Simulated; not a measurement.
# As, revPBE0: a self-consistent calculation at fixed positions

Program: an electronic-structure code (development build), plane waves with its own PAW datasets. The system is an isolated atom, molecule or cluster in a periodic box.

## Input

Lengths are in Å, energies in eV and positions fractional. Keys for the starting density, mixing and convergence are left out.

```yaml
crystal:
  lattice:
    - [8.694223, 0.0, 0.0]
    - [0.0, 8.916255, 0.0]
    - [0.0, 0.0, 8.300259]
  atoms:
    - { symbol: As, position: [0.5, 0.5, 0.5], spin: 3.0 }
kpoints:
  mp_grid: { grid: [1, 1, 1], shift: [0, 0, 0] }
magnetization:
  spin_polarized: true
scf:
  occupations: { method: fermi_dirac }
hamiltonian:
  pseudopotentials: { kind: paw }
  xc: revpbe0
basis:
  ecutwfc: 420
```

## Result

- Free energy: -4857.8625 eV per cell, -4857.8625 eV per atom (its zero depends on the PAW datasets)
- Valence electrons: 15
- k-points at the start of the run: 1
- Spin: collinear
- Total spin moment of the cell: about 3.0 μB

Electrons near each atom are the smooth valence density's integral over a sphere (radii in Å: As 1.40). The spheres may overlap, only waves up to 11 Å⁻¹ are summed, and the values aren't ionic charges. The spin moments are the program's own, from other spheres that don't overlap.

| Atom | Electrons | Spin moment, μB |
|---|---|---|
| As 1 | 13.48 | 3.00 |

Long-wave Fourier components of the smooth valence density, as its integral over the cell times exp(-iG·r), in electrons:

| h k l | d, Å | Re | Im |
|---|---|---|---|
| 0 1 0 | 8.916 | -14.2 | 0.00 |
| 1 0 0 | 8.694 | -14.1 | 0.00 |
| 0 0 1 | 8.300 | -14.0 | 0.00 |
| 1 1 0 | 6.225 | 13.4 | 0.00 |
| 1 -1 0 | 6.225 | 13.4 | 0.00 |
| 0 1 1 | 6.075 | 13.3 | 0.00 |
| 0 1 -1 | 6.075 | 13.3 | 0.00 |
| 1 0 1 | 6.004 | 13.3 | 0.00 |
| 1 0 -1 | 6.004 | 13.3 | 0.00 |
| 1 1 1 | 4.980 | -12.6 | 0.00 |
| 1 1 -1 | 4.980 | -12.6 | 0.00 |
| 1 -1 1 | 4.980 | -12.6 | 0.00 |
| 1 -1 -1 | 4.980 | -12.6 | 0.00 |
| 0 2 0 | 4.458 | 12.2 | 0.00 |

This state isn't known to be the ground state.
